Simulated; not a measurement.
# Ga2Cl2N4H8, a composed functional: a self-consistent calculation at fixed positions

Program: an electronic-structure code (development build), plane waves with its own PAW datasets. The cell is a known structure type with other elements put in, then strained and with its atoms displaced. It was generated, and needn't be a real material.

## Input

Lengths are in Å, energies in eV and positions fractional. Keys for the starting density, mixing and convergence are left out.

```yaml
crystal:
  lattice:
    - [6.39676, 0.064575, -0.06047]
    - [0.064575, 6.204045, -0.002744]
    - [-0.0508, -0.002306, 5.377104]
  atoms:
    - { symbol: Ga, position: [0.99773, 0.500845, 0.331396] }
    - { symbol: Ga, position: [0.492609, 0.001502, 0.673806] }
    - { symbol: Cl, position: [0.000768, 0.504492, 0.601687] }
    - { symbol: Cl, position: [0.499533, 0.003508, 0.407581] }
    - { symbol: "N", position: [0.148659, 0.643796, 0.180156] }
    - { symbol: "N", position: [0.643287, 0.861109, 0.825292] }
    - { symbol: "N", position: [0.850612, 0.354712, 0.174314] }
    - { symbol: "N", position: [0.361976, 0.146862, 0.81672] }
    - { symbol: H, position: [0.253316, 0.75473, 0.282574] }
    - { symbol: H, position: [0.76413, 0.741766, 0.711419] }
    - { symbol: H, position: [0.747304, 0.242894, 0.28307] }
    - { symbol: H, position: [0.250602, 0.254454, 0.713486] }
    - { symbol: H, position: [0.143866, 0.644047, 0.966056] }
    - { symbol: H, position: [0.636945, 0.850375, 0.036193] }
    - { symbol: H, position: [0.857612, 0.358722, 0.967831] }
    - { symbol: H, position: [0.357902, 0.14156, 0.041114] }
kpoints:
  mp_grid: { grid: [3, 3, 4], shift: [0.0, 0.5, 0.0] }
magnetization:
  spin_polarized: false
scf:
  occupations: { method: cold, width: 0.0301 }
  lower_state_search: "off"
hamiltonian:
  pseudopotentials: { kind: paw }
  xc: { exchange: r2scan, correlation: pbe }
basis:
  ecutwfc: 500
```

## Result

- Free energy: -11385.1646 eV per cell, -711.5728 eV per atom (its zero depends on the PAW datasets)
- Energy extrapolated to zero smearing: -11385.1646 eV per cell
- Valence electrons: 68
- k-points at the start of the run: 19
- Spin: not polarised

Electrons near each atom are the smooth valence density's integral over a sphere (radii in Å: Ga 1.40, Cl 1.28, N 1.02, H 0.66). The spheres may overlap, only waves up to 11 Å⁻¹ are summed, and the values aren't ionic charges.

| Atom | Electrons |
|---|---|
| Ga 1 | 16.44 |
| Ga 2 | 17.18 |
| Cl 3 | 8.64 |
| Cl 4 | 8.88 |
| N 5 | 5.45 |
| N 6 | 5.46 |
| N 7 | 5.47 |
| N 8 | 5.65 |
| H 9 | 0.81 |
| H 10 | 0.67 |
| H 11 | 0.77 |
| H 12 | 0.82 |
| H 13 | 0.75 |
| H 14 | 0.77 |
| H 15 | 0.80 |
| H 16 | 0.68 |

Long-wave Fourier components of the smooth valence density, as its integral over the cell times exp(-iG·r), in electrons:

| h k l | d, Å | Re | Im |
|---|---|---|---|
| 1 0 0 | 6.395 | -0.40 | -0.32 |
| 0 1 0 | 6.203 | 0.05 | -0.15 |
| 0 0 1 | 5.376 | -9.23 | 0.40 |
| 1 1 0 | 4.499 | -39.0 | 0.18 |
| 1 -1 0 | 4.408 | -39.2 | -1.08 |
| 1 0 -1 | 4.154 | -0.74 | 22.2 |
| 1 0 1 | 4.077 | 0.23 | -21.1 |
| 0 1 -1 | 4.064 | -0.12 | -21.7 |
| 0 1 1 | 4.062 | 0.30 | 21.6 |
| 1 1 -1 | 3.474 | 13.1 | 11.4 |
| 1 -1 -1 | 3.430 | 12.1 | -9.54 |
| 1 1 1 | 3.427 | 12.9 | -11.3 |
| 1 -1 1 | 3.388 | 12.9 | 10.9 |
| 2 0 0 | 3.197 | 20.1 | 1.27 |

This state isn't known to be the ground state.
